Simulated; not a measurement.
# IrRb2F6, a composed functional: a self-consistent calculation at fixed positions

Program: an electronic-structure code (development build), plane waves with its own PAW datasets. The cell is a known structure type with other elements put in, at an estimated volume. It was generated, and needn't be a real material.

## Input

Lengths are in Å, energies in eV and positions fractional. Keys for the starting density, mixing and convergence are left out.

```yaml
crystal:
  lattice:
    - [6.077625, 0.0, 0.0]
    - [-3.038812, 5.26338, 0.0]
    - [0.0, 0.0, 4.876432]
  atoms:
    - { symbol: Ir, position: [0.0, 0.0, 0.5] }
    - { symbol: Rb, position: [0.6667, 0.3333, 0.19957] }
    - { symbol: Rb, position: [0.3333, 0.6667, 0.80043] }
    - { symbol: F, position: [0.1497, 0.2995, 0.2862] }
    - { symbol: F, position: [0.7005, 0.8502, 0.2862] }
    - { symbol: F, position: [0.1498, 0.8503, 0.2862] }
    - { symbol: F, position: [0.2995, 0.1497, 0.7138] }
    - { symbol: F, position: [0.8502, 0.7005, 0.7138] }
    - { symbol: F, position: [0.8503, 0.1498, 0.7138] }
kpoints:
  mp_grid: { grid: [4, 4, 4], shift: [0.0, 0.0, 0.0] }
magnetization:
  spin_polarized: false
scf:
  occupations: { method: gaussian, width: 0.0588 }
  lower_state_search: "off"
hamiltonian:
  pseudopotentials: { kind: paw }
  xc: { exchange: r2scan, correlation: pbe }
basis:
  ecutwfc: 500
```

## Result

- Free energy: -23364.6981 eV per cell, -2596.0776 eV per atom (its zero depends on the PAW datasets)
- Energy extrapolated to zero smearing: -23364.6777 eV per cell
- Valence electrons: 77
- k-points at the start of the run: 24
- Spin: not polarised

Electrons near each atom are the smooth valence density's integral over a sphere (radii in Å: Ir 1.40, Rb 1.40, F 0.96). The spheres may overlap, only waves up to 11 Å⁻¹ are summed, and the values aren't ionic charges.

| Atom | Electrons |
|---|---|
| Ir 1 | 17.04 |
| Rb 2 | 7.45 |
| Rb 3 | 7.45 |
| F 4 | 6.79 |
| F 5 | 6.79 |
| F 6 | 6.79 |
| F 7 | 6.79 |
| F 8 | 6.79 |
| F 9 | 6.79 |

Long-wave Fourier components of the smooth valence density, as its integral over the cell times exp(-iG·r), in electrons:

| h k l | d, Å | Re | Im |
|---|---|---|---|
| 1 0 0 | 5.263 | 18.5 | 0.00 |
| 0 1 0 | 5.263 | 18.5 | 0.00 |
| 1 -1 0 | 5.263 | 18.5 | 0.00 |
| 0 0 1 | 4.876 | -18.1 | 0.00 |
| 1 0 1 | 3.577 | -14.4 | 0.00 |
| 1 0 -1 | 3.577 | -15.7 | 0.00 |
| 0 1 1 | 3.577 | -15.7 | 0.00 |
| 0 1 -1 | 3.577 | -14.4 | 0.00 |
| 1 -1 1 | 3.577 | -15.7 | 0.00 |
| 1 -1 -1 | 3.577 | -14.4 | 0.00 |
| 1 1 0 | 3.039 | 8.33 | -0.01 |
| 2 -1 0 | 3.039 | 8.33 | 0.01 |
| 1 -2 0 | 3.039 | 8.33 | -0.01 |
| 2 0 0 | 2.632 | -9.46 | 0.00 |

This state isn't known to be the ground state.
